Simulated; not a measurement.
# ReAg2Cl6, PBE: a self-consistent calculation at fixed positions

Program: an electronic-structure code (development build), plane waves with its own PAW datasets. The cell is strained, with displaced atoms. It was generated, and needn't be a real material.

## Input

Lengths are in Å, energies in eV and positions fractional. Keys for the starting density, mixing and convergence are left out.

```yaml
crystal:
  lattice:
    - [6.492334, 0.05325, 0.01601]
    - [-3.200051, 5.634944, -0.050359]
    - [-3.217211, 1.819071, 5.572339]
  atoms:
    - { symbol: Re, position: [0.49968, 0.494115, 0.50892] }
    - { symbol: Ag, position: [0.805081, 0.258842, 0.299214] }
    - { symbol: Ag, position: [0.229191, 0.772029, 0.690088] }
    - { symbol: Cl, position: [0.362317, 0.275552, 0.241541] }
    - { symbol: Cl, position: [0.72434, 0.827841, 0.225817] }
    - { symbol: Cl, position: [0.150499, 0.615852, 0.280741] }
    - { symbol: Cl, position: [0.640897, 0.71352, 0.751487] }
    - { symbol: Cl, position: [0.273959, 0.157818, 0.751391] }
    - { symbol: Cl, position: [0.807698, 0.349983, 0.755216] }
kpoints:
  mp_grid: { grid: [4, 4, 3], shift: [0.0, 0.0, 0.0] }
magnetization:
  spin_polarized: false
scf:
  occupations: { method: fermi_dirac, width: 0.0796 }
  lower_state_search: "off"
hamiltonian:
  pseudopotentials: { kind: paw }
  xc: pbe
basis:
  ecutwfc: 420
```

## Result

- Free energy: -32529.5815 eV per cell, -3614.3979 eV per atom (its zero depends on the PAW datasets)
- Energy extrapolated to zero smearing: -32529.4898 eV per cell
- Valence electrons: 95
- k-points at the start of the run: 26
- Spin: not polarised

Electrons near each atom are the smooth valence density's integral over a sphere (radii in Å: Re 1.40, Ag 1.40, Cl 1.28). The spheres may overlap, only waves up to 11 Å⁻¹ are summed, and the values aren't ionic charges.

| Atom | Electrons |
|---|---|
| Re 1 | 13.90 |
| Ag 2 | 17.92 |
| Ag 3 | 17.81 |
| Cl 4 | 6.23 |
| Cl 5 | 6.18 |
| Cl 6 | 6.35 |
| Cl 7 | 6.32 |
| Cl 8 | 6.28 |
| Cl 9 | 6.34 |

Long-wave Fourier components of the smooth valence density, as its integral over the cell times exp(-iG·r), in electrons:

| h k l | d, Å | Re | Im |
|---|---|---|---|
| 0 0 1 | 5.594 | -23.0 | 0.43 |
| 0 1 0 | 5.388 | -14.6 | -1.22 |
| 1 0 0 | 5.368 | -8.00 | -0.10 |
| 1 -1 -1 | 5.287 | -12.4 | -0.20 |
| 1 0 -1 | 4.706 | -13.9 | 7.68 |
| 1 -1 0 | 4.679 | -11.9 | -1.06 |
| 0 1 1 | 4.660 | -11.4 | 2.16 |
| 0 1 -1 | 3.395 | 30.1 | -3.36 |
| 1 0 1 | 3.368 | 25.8 | -1.82 |
| 1 -1 -2 | 3.337 | 27.9 | 2.57 |
| 1 1 0 | 3.286 | 25.0 | -4.92 |
| 2 -1 -1 | 3.246 | 24.7 | -5.37 |
| 1 -2 -1 | 3.240 | 26.5 | 1.40 |
| 1 -1 1 | 2.893 | 10.2 | 1.06 |

This state isn't known to be the ground state.
